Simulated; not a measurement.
# S4HgIn2, a composed functional: a self-consistent calculation at fixed positions

Program: an electronic-structure code (development build), plane waves with its own PAW datasets. The cell is a known structure type with other elements put in, at an estimated volume. It was generated, and needn't be a real material.

## Input

Lengths are in Å, energies in eV and positions fractional. Keys for the starting density, mixing and convergence are left out.

```yaml
crystal:
  lattice:
    - [0.0, 5.54261, 0.0]
    - [5.54261, 0.0, 0.0]
    - [2.771305, 2.771305, -5.673386]
  atoms:
    - { symbol: S, position: [0.367, 0.407, 0.726] }
    - { symbol: S, position: [0.593, 0.093, 0.274] }
    - { symbol: S, position: [0.907, 0.867, 0.726] }
    - { symbol: S, position: [0.133, 0.633, 0.274] }
    - { symbol: Hg, position: [0.0, 0.0, 0.0] }
    - { symbol: In, position: [0.75, 0.25, 0.5] }
    - { symbol: In, position: [0.5, 0.5, 0.0] }
kpoints:
  mp_grid: { grid: [2, 2, 2], shift: [0, 0, 0] }
magnetization:
  spin_polarized: false
scf:
  occupations: { method: fermi_dirac }
hamiltonian:
  pseudopotentials: { kind: paw }
  xc:
    exchange: pbe
    correlation: pbe
    exx: [{ coeff: 0.286, omega: 1.078 }, { coeff: 0.042 }]
basis:
  ecutwfc: 420
```

## Result

The hybrid ran on the mesh above. Its free energy and density were then corrected to a 4×4×3 mesh, by adding the change that a PBE run showed between the two meshes.

- Free energy: -28632.7142 eV per cell, -4090.3877 eV per atom (its zero depends on the PAW datasets)
- Valence electrons: 70
- k-points at the start of the run: 4
- Spin: not polarised

Electrons near each atom are the smooth valence density's integral over a sphere (radii in Å: S 1.32, Hg 1.40, In 1.40). The spheres may overlap, only waves up to 11 Å⁻¹ are summed, and the values aren't ionic charges.

| Atom | Electrons |
|---|---|
| S 1 | 5.34 |
| S 2 | 5.34 |
| S 3 | 5.34 |
| S 4 | 5.34 |
| Hg 5 | 18.68 |
| In 6 | 11.53 |
| In 7 | 11.47 |

Long-wave Fourier components of the smooth valence density, as the integral over the cell of the density times exp(-iG·r), in electrons:

| h k l | d, Å | Re | Im |
|---|---|---|---|
| 0 0 1 | 5.673 | 14.3 | 0.00 |
| 0 1 0 | 4.980 | 6.31 | -8.48 |
| 0 1 1 | 4.980 | 6.31 | 8.48 |
| 1 0 0 | 4.980 | 6.31 | 8.48 |
| 1 0 1 | 4.980 | 6.31 | -8.48 |
| 1 1 1 | 3.919 | 14.6 | 0.00 |
| 1 -1 0 | 3.919 | 14.6 | 0.00 |
| 1 1 0 | 3.225 | 29.2 | 11.6 |
| 1 1 2 | 3.225 | 29.2 | -11.6 |
| 1 -1 1 | 3.225 | 29.2 | 11.6 |
| 1 -1 -1 | 3.225 | 29.2 | -11.6 |
| 0 1 2 | 3.124 | 5.17 | -8.39 |
| 0 1 -1 | 3.124 | 5.17 | 8.39 |
| 1 0 2 | 3.124 | 5.17 | 8.39 |

This state isn't known to be the ground state.
